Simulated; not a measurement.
# Ti2O2, r2SCAN +U: a self-consistent calculation at fixed positions

Program: an electronic-structure code (development build), plane waves with its own PAW datasets. The cell is a known structure type with other elements put in, then strained and with its atoms displaced. It was generated, and needn't be a real material.

## Input

Lengths are in Å, energies in eV and positions fractional. Keys for the starting density, mixing and convergence are left out.

```yaml
crystal:
  lattice:
    - [1.573412, 2.864737, 0.037122]
    - [-1.342175, 2.731232, -0.007988]
    - [0.073257, 0.027316, 5.091258]
  atoms:
    - { symbol: Ti, position: [0.343255, 0.334121, 0.995159] }
    - { symbol: Ti, position: [0.666654, 0.650137, 0.506649] }
    - { symbol: O, position: [0.319016, 0.360082, 0.382573] }
    - { symbol: O, position: [0.679205, 0.655466, 0.875234] }
kpoints:
  mp_grid: { grid: [7, 7, 4], shift: [0.0, 0.5, 0.5] }
magnetization:
  spin_polarized: false
scf:
  occupations: { method: cold, width: 0.0357 }
  lower_state_search: "off"
hamiltonian:
  pseudopotentials: { kind: paw }
  xc: r2scan
  hubbard:
    projectors: all-electron-ortho-atomic
    sites: [{ species: Ti, l: d, u_eff: 2.16 }]
basis:
  ecutwfc: 500
```

## Result

- Free energy: -6144.2114 eV per cell, -1536.0528 eV per atom (its zero depends on the PAW datasets)
- Energy extrapolated to zero smearing: -6144.2114 eV per cell
- Valence electrons: 36
- k-points at the start of the run: 98
- Spin: not polarised

Electrons near each atom are the smooth valence density's integral over a sphere (radii in Å: Ti 1.40, O 0.95). The spheres may overlap, only waves up to 11 Å⁻¹ are summed, and the values aren't ionic charges.

| Atom | Electrons |
|---|---|
| Ti 1 | 12.20 |
| Ti 2 | 12.24 |
| O 3 | 5.97 |
| O 4 | 6.02 |

Eigenvalues of the Hubbard occupation matrices (for one spin):

- Ti 1 3d: 0.18 0.23 0.30 0.35 0.36
- Ti 2 3d: 0.20 0.24 0.30 0.33 0.36

Long-wave Fourier components of the smooth valence density, as its integral over the cell times exp(-iG·r), in electrons:

| h k l | d, Å | Re | Im |
|---|---|---|---|
| 0 0 1 | 5.089 | -0.18 | 0.90 |
| 1 1 0 | 2.790 | -9.80 | 0.09 |
| 1 0 0 | 2.675 | -10.5 | 0.20 |
| 0 0 2 | 2.545 | 13.2 | 7.72 |
| 0 1 0 | 2.491 | -11.4 | -0.14 |
| 1 1 1 | 2.455 | 4.45 | 5.71 |
| 1 1 -1 | 2.438 | -5.13 | 6.59 |
| 1 0 1 | 2.398 | -5.11 | -5.55 |
| 1 0 -1 | 2.338 | 4.42 | -4.76 |
| 0 1 -1 | 2.256 | 4.69 | -5.18 |
| 0 1 1 | 2.219 | -3.18 | -5.26 |
| 1 1 2 | 1.888 | -4.61 | -2.56 |
| 1 0 2 | 1.873 | -4.22 | -2.52 |
| 1 1 -2 | 1.872 | -3.20 | 2.86 |

This state isn't known to be the ground state.
